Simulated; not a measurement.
# GaN7Si6, a composed functional: a self-consistent calculation at fixed positions

Program: an electronic-structure code (development build), plane waves with its own PAW datasets. The cell is a crystal's, with a point defect. It was generated, and needn't be a real material.

## Input

Lengths are in Å, energies in eV and positions fractional. Keys for the starting density, mixing and convergence are left out.

```yaml
crystal:
  lattice:
    - [0.009847, 0.083594, 4.734304]
    - [3.908774, -4.575383, 2.294591]
    - [3.729133, 4.431351, -2.27848]
  atoms:
    - { symbol: Ga, position: [0.664025, 0.49731, 0.494657] }
    - { symbol: "N", position: [0.111918, 0.184296, 0.817542] }
    - { symbol: "N", position: [0.472836, 0.824105, 0.187175] }
    - { symbol: "N", position: [0.991064, 0.984884, 0.37791] }
    - { symbol: "N", position: [0.6005, 0.010393, 0.617213] }
    - { symbol: "N", position: [0.999916, 0.617868, 0.009799] }
    - { symbol: Si, position: [0.76481, 0.879402, 0.12956] }
    - { symbol: Si, position: [0.504208, 0.12247, 0.870903] }
    - { symbol: Si, position: [0.31593, 0.046703, 0.368682] }
    - { symbol: Si, position: [0.994889, 0.959387, 0.636905] }
    - { symbol: Si, position: [0.300693, 0.641172, 0.946613] }
    - { symbol: Si, position: [0.975553, 0.358402, 0.035779] }
    - { symbol: "N", position: [0.214089, 0.700339, 0.695223] }
    - { symbol: "N", position: [0.201895, 0.295813, 0.284682] }
kpoints:
  mp_grid: { grid: [4, 3, 3], shift: [0.5, 0.5, 0.5] }
magnetization:
  spin_polarized: false
scf:
  occupations: { method: cold, width: 0.0157 }
  lower_state_search: "off"
hamiltonian:
  pseudopotentials: { kind: paw }
  xc:
    exchange: { pbe: { weight: 1.0, kappa: 0.934, mu: 0.1619 } }
    correlation: lyp
basis:
  ecutwfc: 420
```

## Result

- Free energy: -10194.9340 eV per cell, -728.2096 eV per atom (its zero depends on the PAW datasets)
- Energy extrapolated to zero smearing: -10194.9340 eV per cell
- Valence electrons: 72
- k-points at the start of the run: 18
- Spin: not polarised

Electrons near each atom are the smooth valence density's integral over a sphere (radii in Å: Ga 1.40, N 1.02, Si 1.40). The spheres may overlap, only waves up to 11 Å⁻¹ are summed, and the values aren't ionic charges.

| Atom | Electrons |
|---|---|
| Ga 1 | 11.55 |
| N 2 | 5.45 |
| N 3 | 5.38 |
| N 4 | 5.48 |
| N 5 | 5.42 |
| N 6 | 5.32 |
| Si 7 | 5.38 |
| Si 8 | 4.81 |
| Si 9 | 6.23 |
| Si 10 | 6.15 |
| Si 11 | 5.53 |
| Si 12 | 5.47 |
| N 13 | 5.23 |
| N 14 | 5.23 |

Long-wave Fourier components of the smooth valence density, as its integral over the cell times exp(-iG·r), in electrons:

| h k l | d, Å | Re | Im |
|---|---|---|---|
| 0 1 0 | 5.955 | 1.20 | 2.78 |
| 0 0 1 | 5.738 | -7.23 | -0.68 |
| 0 1 -1 | 4.541 | 0.30 | 2.23 |
| 1 0 0 | 4.259 | 1.62 | -1.18 |
| 1 1 -1 | 4.137 | -6.26 | 1.47 |
| 1 1 0 | 4.031 | -0.77 | -7.50 |
| 1 0 -1 | 4.013 | 6.14 | -9.80 |
| 0 1 1 | 3.817 | 0.91 | 2.23 |
| 1 -1 0 | 3.084 | 2.28 | -1.38 |
| 1 0 1 | 3.030 | 7.24 | -7.24 |
| 1 2 -1 | 2.999 | 5.92 | -2.77 |
| 0 2 0 | 2.978 | 7.30 | -2.95 |
| 1 1 -2 | 2.935 | 0.14 | -4.82 |
| 0 0 2 | 2.869 | 3.48 | -0.16 |

This state isn't known to be the ground state.
